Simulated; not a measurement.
# Rh3LuSi2, PBE: a self-consistent calculation at fixed positions

Program: an electronic-structure code (development build), plane waves with its own PAW datasets. The cell is a known structure type with other elements put in, then strained and with its atoms displaced. It was generated, and needn't be a real material.

## Input

Lengths are in Å, energies in eV and positions fractional. Keys for the starting density, mixing and convergence are left out.

```yaml
crystal:
  lattice:
    - [2.747839, 5.157998, 0.010852]
    - [-2.730994, 5.148273, 0.087169]
    - [-0.042319, 0.031381, 3.253197]
  atoms:
    - { symbol: Rh, position: [0.511959, 0.495548, 0.484972] }
    - { symbol: Rh, position: [0.499823, 0.000742, 0.5055] }
    - { symbol: Rh, position: [0.983371, 0.538457, 0.507938] }
    - { symbol: Lu, position: [0.989534, 0.998139, 0.961821] }
    - { symbol: Si, position: [0.328096, 0.33998, 0.000331] }
    - { symbol: Si, position: [0.662963, 0.673458, 0.005771] }
kpoints:
  mp_grid: { grid: [4, 4, 6], shift: [0.5, 0.0, 0.0] }
magnetization:
  spin_polarized: false
scf:
  occupations: { method: fermi_dirac }
  lower_state_search: "off"
hamiltonian:
  pseudopotentials: { kind: paw }
  xc: pbe
basis:
  ecutwfc: 420
```

## Result

- Free energy: -35217.0953 eV per cell, -5869.5159 eV per atom (its zero depends on the PAW datasets)
- Energy extrapolated to zero smearing: -35217.0476 eV per cell
- Valence electrons: 84
- k-points at the start of the run: 48
- Spin: not polarised

Electrons near each atom are the smooth valence density's integral over a sphere (radii in Å: Rh 1.40, Lu 1.40, Si 1.40). The spheres may overlap, only waves up to 11 Å⁻¹ are summed, and the values aren't ionic charges.

| Atom | Electrons |
|---|---|
| Rh 1 | 16.64 |
| Rh 2 | 16.84 |
| Rh 3 | 16.84 |
| Lu 4 | 22.77 |
| Si 5 | 4.26 |
| Si 6 | 4.57 |

Long-wave Fourier components of the smooth valence density, as its integral over the cell times exp(-iG·r), in electrons:

| h k l | d, Å | Re | Im |
|---|---|---|---|
| 1 1 0 | 5.152 | 4.47 | 3.05 |
| 1 0 0 | 4.844 | 4.47 | 3.86 |
| 0 1 0 | 4.829 | 4.96 | 3.28 |
| 0 0 1 | 3.252 | -14.2 | 4.10 |
| 2 1 0 | 2.915 | 8.15 | 4.06 |
| 1 2 0 | 2.905 | 7.40 | -2.16 |
| 1 1 1 | 2.774 | 24.4 | 2.39 |
| 0 1 1 | 2.739 | 24.3 | 2.87 |
| 1 -1 0 | 2.739 | 8.31 | -3.45 |
| 1 1 -1 | 2.726 | 25.0 | -1.76 |
| 1 0 -1 | 2.719 | 24.8 | -5.67 |
| 1 0 1 | 2.682 | 24.1 | 4.16 |
| 0 1 -1 | 2.657 | 24.1 | -6.33 |
| 2 2 0 | 2.576 | 42.2 | -0.99 |

This state isn't known to be the ground state.
